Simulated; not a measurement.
# In2P6, r2SCAN: a self-consistent calculation at fixed positions

Program: an electronic-structure code (development build), plane waves with its own PAW datasets. The cell is a slab in vacuum. It was generated, and needn't be a real material.

## Input

Lengths are in Å, energies in eV and positions fractional. Keys for the starting density, mixing and convergence are left out.

```yaml
crystal:
  lattice:
    - [5.393064, 0.0, 0.0]
    - [0.231367, -5.433618, 0.0]
    - [0.0, 0.0, 19.93583176]
  atoms:
    - { symbol: In, position: [0.304966, 0.308862, 0.57363204] }
    - { symbol: In, position: [0.726083, 0.733447, 0.42636796] }
    - { symbol: P, position: [0.831279, 0.813282, 0.56211364] }
    - { symbol: P, position: [0.826913, 0.265267, 0.4473747] }
    - { symbol: P, position: [0.244233, 0.816024, 0.45496212] }
    - { symbol: P, position: [0.234926, 0.215356, 0.42911529] }
    - { symbol: P, position: [0.78715, 0.231574, 0.55553571] }
    - { symbol: P, position: [0.236587, 0.798859, 0.54859619] }
kpoints:
  mp_grid: { grid: [4, 4, 1], shift: [0.5, 0.5, 0.0] }
magnetization:
  spin_polarized: false
scf:
  occupations: { method: fermi_dirac, width: 0.0454 }
  lower_state_search: "off"
hamiltonian:
  pseudopotentials: { kind: paw }
  xc: r2scan
efield:
  axis: 3
  dipole_correction: true
  amplitude: 0.269
basis:
  ecutwfc: 500
```

## Result

- Free energy: -15776.2942 eV per cell, -1972.0368 eV per atom (its zero depends on the PAW datasets)
- Energy extrapolated to zero smearing: -15776.2922 eV per cell
- Valence electrons: 56
- k-points at the start of the run: 8
- Spin: not polarised

Electrons near each atom are the smooth valence density's integral over a sphere (radii in Å: In 1.40, P 1.39). The spheres may overlap, only waves up to 11 Å⁻¹ are summed, and the values aren't ionic charges.

| Atom | Electrons |
|---|---|
| In 1 | 11.34 |
| In 2 | 11.38 |
| P 3 | 4.57 |
| P 4 | 4.68 |
| P 5 | 5.10 |
| P 6 | 4.55 |
| P 7 | 4.64 |
| P 8 | 5.13 |

Long-wave Fourier components of the smooth valence density, as its integral over the cell times exp(-iG·r), in electrons:

| h k l | d, Å | Re | Im |
|---|---|---|---|
| 0 0 1 | 19.936 | -50.4 | -0.13 |
| 0 0 2 | 9.968 | 35.5 | 0.13 |
| 0 0 3 | 6.645 | -16.1 | 0.03 |
| 0 1 0 | 5.434 | -0.08 | 0.05 |
| 1 0 0 | 5.388 | -0.10 | -0.46 |
| 0 1 1 | 5.242 | 5.96 | -1.03 |
| 0 1 -1 | 5.242 | -6.12 | 0.62 |
| 1 0 1 | 5.202 | 5.99 | -0.07 |
| 1 0 -1 | 5.202 | -6.10 | 0.99 |
| 0 0 4 | 4.984 | -2.36 | -0.25 |
| 0 1 2 | 4.771 | -10.1 | 1.98 |
| 0 1 -2 | 4.771 | 11.1 | -0.85 |
| 1 0 2 | 4.740 | -10.1 | 0.47 |
| 1 0 -2 | 4.740 | 11.1 | -1.41 |

This state isn't known to be the ground state.
